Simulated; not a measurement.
# MnRh2Ge, PBEsol with spin-orbit coupling: a self-consistent calculation at fixed positions

Program: an electronic-structure code (development build), plane waves with its own PAW datasets. The cell is a known structure type with other elements put in, then strained and with its atoms displaced. It was generated, and needn't be a real material.

## Input

Lengths are in Å, energies in eV and positions fractional. Keys for the starting density, mixing and convergence are left out.

```yaml
crystal:
  lattice:
    - [0.008203, 3.037171, 3.036413]
    - [3.036406, 0.007972, 3.036644]
    - [3.033949, 3.034946, 0.010428]
  atoms:
    - { symbol: Mn, position: [0.980184, 0.937002, 0.098926], spin: 4.5, spin_axis: [0.70699, 0.70722, 0.00243] }
    - { symbol: Rh, position: [0.265821, 0.18448, 0.290489], spin: 1, spin_axis: [0.70699, 0.70722, 0.00243] }
    - { symbol: Rh, position: [0.77976, 0.774259, 0.728563], spin: 1, spin_axis: [0.70699, 0.70722, 0.00243] }
    - { symbol: Ge, position: [0.559768, 0.468042, 0.503333] }
kpoints:
  mp_grid: { grid: [5, 5, 5], shift: [0.5, 0.5, 0.0] }
magnetization:
  noncollinear: true
  spin_orbit: true
scf:
  occupations: { method: gaussian, width: 0.0131 }
hamiltonian:
  pseudopotentials: { kind: paw_fr }
  xc: pbesol
basis:
  ecutwfc: 420
```

## Result

- Free energy: -20804.1373 eV per cell, -5201.0343 eV per atom (its zero depends on the PAW datasets)
- Energy extrapolated to zero smearing: -20804.1371 eV per cell
- Valence electrons: 63
- k-points at the start of the run: 125
- Spin: spinor wavefunctions
- Total spin moment of the cell: about (-2.7, 2.8, -1.2) μB

Electrons near each atom are the smooth valence density's integral over a sphere (radii in Å: Mn 1.40, Rh 1.40, Ge 1.40). The spheres may overlap, only waves up to 11 Å⁻¹ are summed, and the values aren't ionic charges. The spin moments are the program's own, under a smooth weight round each atom that overlaps its neighbours', so an atom can show some of a neighbour's spin and they needn't add up to the total.

| Atom | Electrons | Spin moment (x, y, z), μB |
|---|---|---|
| Mn 1 | 14.81 | -2.10, 2.22, -0.94 |
| Rh 2 | 16.49 | -0.18, 0.19, -0.08 |
| Rh 3 | 16.58 | -0.20, 0.21, -0.09 |
| Ge 4 | 13.28 | -0.01, 0.01, 0.00 |

Long-wave Fourier components of the smooth valence density, as the integral over the cell of the density times exp(-iG·r), in electrons:

| h k l | d, Å | Re | Im |
|---|---|---|---|
| 1 1 1 | 3.511 | -2.17 | 1.13 |
| 0 1 0 | 3.498 | 6.87 | 3.14 |
| 1 0 0 | 3.498 | 2.55 | 5.08 |
| 0 0 1 | 3.495 | -5.94 | -6.09 |
| 1 0 1 | 3.032 | -2.81 | -4.47 |
| 1 1 0 | 3.031 | -1.86 | 3.82 |
| 0 1 1 | 3.031 | -1.76 | -2.13 |
| 2 1 1 | 2.147 | 28.7 | -7.09 |
| 1 2 1 | 2.147 | 28.9 | 3.13 |
| 1 1 2 | 2.146 | 28.1 | -8.90 |
| 1 -1 0 | 2.142 | 27.9 | -10.2 |
| 0 1 -1 | 2.140 | 24.5 | 10.9 |
| 1 0 -1 | 2.140 | 27.2 | 1.57 |
| 2 2 1 | 1.832 | 5.03 | 4.82 |

This state isn't known to be the ground state.
